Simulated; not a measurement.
# Bi2IO3Lu, RPBE: a self-consistent calculation at fixed positions

Program: an electronic-structure code (development build), plane waves with its own PAW datasets. The cell is a crystal's, with a point defect. It was generated, and needn't be a real material.

## Input

Lengths are in Å, energies in eV and positions fractional. Keys for the starting density, mixing and convergence are left out.

```yaml
crystal:
  lattice:
    - [3.902533, -0.017149, -0.055861]
    - [-0.017149, 3.939221, -0.037175]
    - [-0.137716, -0.091648, 9.688792]
  atoms:
    - { symbol: Bi, position: [0.512863, 0.490776, 0.743424] }
    - { symbol: Bi, position: [0.547057, 0.455773, 0.255824] }
    - { symbol: I, position: [0.977092, 0.038545, 0.518165] }
    - { symbol: O, position: [0.551132, 0.953897, 0.856224] }
    - { symbol: O, position: [0.011453, 0.522427, 0.844249] }
    - { symbol: O, position: [0.532261, 0.975511, 0.152752] }
    - { symbol: Lu, position: [0.973568, 0.025073, 0.015199] }
kpoints:
  mp_grid: { grid: [5, 5, 2], shift: [0.5, 0.0, 0.5] }
magnetization:
  spin_polarized: false
scf:
  occupations: { method: cold, width: 0.243 }
  lower_state_search: "off"
hamiltonian:
  pseudopotentials: { kind: paw }
  xc: rpbe
basis:
  ecutwfc: 420
```

## Result

- Free energy: -48800.6272 eV per cell, -6971.5182 eV per atom (its zero depends on the PAW datasets)
- Energy extrapolated to zero smearing: -48800.6224 eV per cell
- Valence electrons: 90
- k-points at the start of the run: 25
- Spin: not polarised

Electrons near each atom are the smooth valence density's integral over a sphere (radii in Å: Bi 1.40, I 1.40, O 0.95, Lu 1.40). The spheres may overlap, only waves up to 11 Å⁻¹ are summed, and the values aren't ionic charges.

| Atom | Electrons |
|---|---|
| Bi 1 | 12.81 |
| Bi 2 | 12.77 |
| I 3 | 15.13 |
| O 4 | 5.70 |
| O 5 | 5.68 |
| O 6 | 5.71 |
| Lu 7 | 22.77 |

Long-wave Fourier components of the smooth valence density, as its integral over the cell times exp(-iG·r), in electrons:

| h k l | d, Å | Re | Im |
|---|---|---|---|
| 0 0 1 | 9.684 | 16.9 | 4.24 |
| 0 0 2 | 4.842 | 6.31 | -1.92 |
| 0 1 0 | 3.939 | 16.7 | -6.37 |
| 1 0 0 | 3.901 | 7.48 | 10.9 |
| 0 1 -1 | 3.673 | 14.2 | 6.74 |
| 1 0 -1 | 3.655 | 2.89 | -0.85 |
| 0 1 1 | 3.624 | 8.00 | -3.28 |
| 1 0 1 | 3.583 | 6.79 | 6.18 |
| 0 0 3 | 3.228 | -4.56 | 0.35 |
| 0 1 -2 | 3.084 | 44.0 | 6.35 |
| 1 0 -2 | 3.081 | 42.7 | 2.02 |
| 0 1 2 | 3.027 | 38.9 | -12.5 |
| 1 0 2 | 2.996 | 42.9 | -0.40 |
| 1 -1 0 | 2.784 | 25.6 | 7.60 |

This state isn't known to be the ground state.
